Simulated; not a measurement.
# ClLuO4Bi2, a composed functional: a self-consistent calculation at fixed positions

Program: an electronic-structure code (development build), plane waves with its own PAW datasets. The cell is a slab in vacuum. It was generated, and needn't be a real material.

## Input

Lengths are in Å, energies in eV and positions fractional. Keys for the starting density, mixing and convergence are left out.

```yaml
crystal:
  lattice:
    - [3.655784, 0.0, 0.0]
    - [-0.041954, 8.926965, 0.0]
    - [0.0, 0.0, 19.2951793]
  atoms:
    - { symbol: Cl, position: [0.956479, 0.474723, 0.55266008] }
    - { symbol: Lu, position: [0.002379, 0.022744, 0.55896801] }
    - { symbol: O, position: [0.061843, 0.873635, 0.45409847] }
    - { symbol: O, position: [0.514807, 0.832026, 0.55751209] }
    - { symbol: O, position: [0.986596, 0.146629, 0.46452923] }
    - { symbol: O, position: [0.514244, 0.133391, 0.55947546] }
    - { symbol: Bi, position: [0.485974, 0.733142, 0.45025416] }
    - { symbol: Bi, position: [0.453635, 0.269845, 0.44052454] }
kpoints:
  mp_grid: { grid: [5, 2, 1], shift: [0.0, 0.5, 0.0] }
magnetization:
  spin_polarized: false
scf:
  occupations: { method: fermi_dirac }
  lower_state_search: "off"
hamiltonian:
  pseudopotentials: { kind: paw }
  xc: { exchange: { rpw86: 0.83, b88: 0.17 }, correlation: pbesol }
efield:
  axis: 3
  dipole_correction: true
  amplitude: 0.201
basis:
  ecutwfc: 420
```

## Result

- Free energy: -43185.1585 eV per cell, -5398.1448 eV per atom (its zero depends on the PAW datasets)
- Energy extrapolated to zero smearing: -43185.1329 eV per cell
- Valence electrons: 86
- k-points at the start of the run: 5
- Spin: not polarised

Electrons near each atom are the smooth valence density's integral over a sphere (radii in Å: Cl 1.28, Lu 1.40, O 0.95, Bi 1.40). The spheres may overlap, only waves up to 11 Å⁻¹ are summed, and the values aren't ionic charges.

| Atom | Electrons |
|---|---|
| Cl 1 | 6.04 |
| Lu 2 | 23.11 |
| O 3 | 5.64 |
| O 4 | 5.51 |
| O 5 | 5.68 |
| O 6 | 5.68 |
| Bi 7 | 12.79 |
| Bi 8 | 12.65 |

Long-wave Fourier components of the smooth valence density, as its integral over the cell times exp(-iG·r), in electrons:

| h k l | d, Å | Re | Im |
|---|---|---|---|
| 0 0 1 | 19.295 | -79.9 | 2.66 |
| 0 0 2 | 9.648 | 63.2 | -4.91 |
| 0 1 0 | 8.927 | 28.1 | -3.98 |
| 0 1 1 | 8.102 | -25.5 | 11.1 |
| 0 1 -1 | 8.102 | -27.0 | -4.13 |
| 0 1 2 | 6.552 | 19.5 | -16.0 |
| 0 1 -2 | 6.552 | 22.4 | 11.6 |
| 0 0 3 | 6.432 | -39.7 | 6.27 |
| 0 1 3 | 5.218 | -11.0 | 17.8 |
| 0 1 -3 | 5.218 | -15.3 | -16.8 |
| 0 0 4 | 4.824 | 14.3 | -6.29 |
| 0 2 0 | 4.463 | -1.21 | -4.26 |
| 0 2 1 | 4.349 | 3.71 | 18.5 |
| 0 2 -1 | 4.349 | -1.35 | -10.4 |

This state isn't known to be the ground state.
